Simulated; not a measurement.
# S2YbNa, r2SCAN +U: a self-consistent calculation at fixed positions

Program: an electronic-structure code (development build), plane waves with its own PAW datasets. The cell is strained, with displaced atoms. It was generated, and needn't be a real material.

## Input

Lengths are in Å, energies in eV and positions fractional. Keys for the starting density, mixing and convergence are left out.

```yaml
crystal:
  lattice:
    - [3.913774, -0.010585, -0.014191]
    - [-1.966054, 3.415437, 0.052658]
    - [-1.98414, 1.23171, 6.788533]
  atoms:
    - { symbol: S, position: [0.25723, 0.74144, 0.778444] }
    - { symbol: S, position: [0.701419, 0.264678, 0.191481] }
    - { symbol: Yb, position: [0.066515, 0.00285, 0.020363] }
    - { symbol: Na, position: [0.503303, 0.512934, 0.479711] }
kpoints:
  mp_grid: { grid: [5, 5, 3], shift: [0.0, 0.5, 0.0] }
magnetization:
  spin_polarized: true
scf:
  occupations: { method: fermi_dirac, width: 0.0221 }
hamiltonian:
  pseudopotentials: { kind: paw }
  xc: r2scan
  hubbard:
    projectors: all-electron-ortho-atomic
    sites: [{ species: Yb, l: f, u_eff: 7.09 }]
basis:
  ecutwfc: 500
```

## Result

- Free energy: -17112.3957 eV per cell, -4278.0989 eV per atom (its zero depends on the PAW datasets)
- Energy extrapolated to zero smearing: -17112.3957 eV per cell
- Valence electrons: 45
- k-points at the start of the run: 38
- Spin: collinear
- Total spin moment of the cell: about 1.0 μB

Electrons near each atom are the smooth valence density's integral over a sphere (radii in Å: S 1.32, Yb 1.40, Na 1.40). The spheres may overlap, only waves up to 11 Å⁻¹ are summed, and the values aren't ionic charges. The spin moments are the program's own, from other spheres that don't overlap.

| Atom | Electrons | Spin moment, μB |
|---|---|---|
| S 1 | 5.37 | 0.00 |
| S 2 | 5.63 | 0.00 |
| Yb 3 | 22.04 | 0.99 |
| Na 4 | 8.20 | 0.00 |

Eigenvalues of the Hubbard occupation matrices (spin up; spin down):

- Yb 3 4f: 1.00 1.00 1.00 1.00 1.00 1.00 1.00; 0.02 1.00 1.00 1.00 1.00 1.00 1.00

Long-wave Fourier components of the smooth valence density, as its integral over the cell times exp(-iG·r), in electrons:

| h k l | d, Å | Re | Im |
|---|---|---|---|
| 0 0 1 | 6.764 | 16.2 | -3.43 |
| 0 0 2 | 3.382 | 18.1 | -3.70 |
| 1 -1 -1 | 3.366 | 9.56 | -4.23 |
| 0 1 0 | 3.348 | 9.86 | 0.23 |
| 1 0 0 | 3.344 | 7.65 | -6.98 |
| 0 1 1 | 3.258 | 17.6 | -2.62 |
| 1 -1 0 | 3.207 | 16.6 | -7.07 |
| 1 0 -1 | 3.206 | 16.9 | -6.10 |
| 1 -1 -2 | 2.851 | 26.7 | -3.69 |
| 1 0 1 | 2.826 | 24.0 | -6.42 |
| 0 1 -1 | 2.796 | 26.2 | -0.12 |
| 0 1 2 | 2.645 | 6.28 | -5.45 |
| 1 0 -2 | 2.591 | 7.10 | -0.66 |
| 1 -1 1 | 2.583 | 4.63 | -9.08 |

This state isn't known to be the ground state.
